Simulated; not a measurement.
# RuS4H, r2SCAN with spin-orbit coupling: a self-consistent calculation at fixed positions

Program: an electronic-structure code (development build), plane waves with its own PAW datasets. The cell is a crystal's, with a point defect. It was generated, and needn't be a real material.

## Input

Lengths are in Å, energies in eV and positions fractional. Keys for the starting density, mixing and convergence are left out.

```yaml
crystal:
  lattice:
    - [-0.023451, 3.125754, 0.002363]
    - [3.552715, -1.585595, 4.960471]
    - [2.771798, -0.024124, -4.989972]
  atoms:
    - { symbol: Ru, position: [0.095909, 0.014779, 0.024146], spin: 2, spin_axis: [0.48558, -0.00423, -0.87418] }
    - { symbol: S, position: [0.391935, 0.740707, 0.002248] }
    - { symbol: S, position: [0.634814, 0.27659, 0.974395] }
    - { symbol: S, position: [0.117976, 0.219203, 0.478688] }
    - { symbol: S, position: [0.983897, 0.822934, 0.579286] }
    - { symbol: H, position: [0.761151, 0.5403, 0.683871] }
kpoints:
  mp_grid: { grid: [6, 3, 4], shift: [0.5, 0.0, 0.5] }
magnetization:
  noncollinear: true
  spin_orbit: true
scf:
  occupations: { method: fermi_dirac }
hamiltonian:
  pseudopotentials: { kind: paw_fr }
  xc: r2scan
basis:
  ecutwfc: 500
```

## Result

- Free energy: -9519.0358 eV per cell, -1586.5060 eV per atom (its zero depends on the PAW datasets)
- Energy extrapolated to zero smearing: -9518.9683 eV per cell
- Valence electrons: 41
- k-points at the start of the run: 72
- Spin: spinor wavefunctions
- Total spin moment of the cell: about (0.4, 0.0, -0.7) μB

Electrons near each atom are the smooth valence density's integral over a sphere (radii in Å: Ru 1.40, S 1.32, H 0.66). The spheres may overlap, only waves up to 11 Å⁻¹ are summed, and the values aren't ionic charges. The spin moments are the program's own, under a smooth weight round each atom that overlaps its neighbours', so an atom can show some of a neighbour's spin and they needn't add up to the total.

| Atom | Electrons | Spin moment (x, y, z), μB |
|---|---|---|
| Ru 1 | 15.74 | 0.24, 0.00, -0.43 |
| S 2 | 5.48 | 0.04, 0.00, -0.08 |
| S 3 | 5.35 | 0.10, 0.00, -0.17 |
| S 4 | 5.07 | -0.02, 0.00, 0.04 |
| S 5 | 5.12 | 0.00, 0.00, 0.01 |
| H 6 | 0.45 | 0.00, 0.00, 0.01 |

Long-wave Fourier components of the smooth valence density, as its integral over the cell times exp(-iG·r), in electrons:

| h k l | d, Å | Re | Im |
|---|---|---|---|
| 0 1 0 | 5.505 | 14.5 | -1.38 |
| 0 0 1 | 5.154 | 13.2 | 0.92 |
| 0 1 -1 | 4.978 | 11.7 | 1.58 |
| 0 1 1 | 3.148 | 6.58 | -1.96 |
| 0 2 -1 | 3.028 | 9.20 | -0.15 |
| 1 -1 0 | 3.017 | 8.73 | -5.84 |
| 1 0 0 | 2.997 | 8.51 | -6.05 |
| 0 1 -2 | 2.851 | 6.53 | 1.37 |
| 0 2 0 | 2.752 | 1.63 | -0.52 |
| 1 0 -1 | 2.750 | 2.43 | -3.30 |
| 1 -1 1 | 2.732 | 3.36 | -4.60 |
| 0 0 2 | 2.577 | 13.9 | -3.32 |
| 1 -1 -1 | 2.492 | 1.69 | -2.49 |
| 0 2 -2 | 2.489 | 1.23 | 1.81 |

This state isn't known to be the ground state.
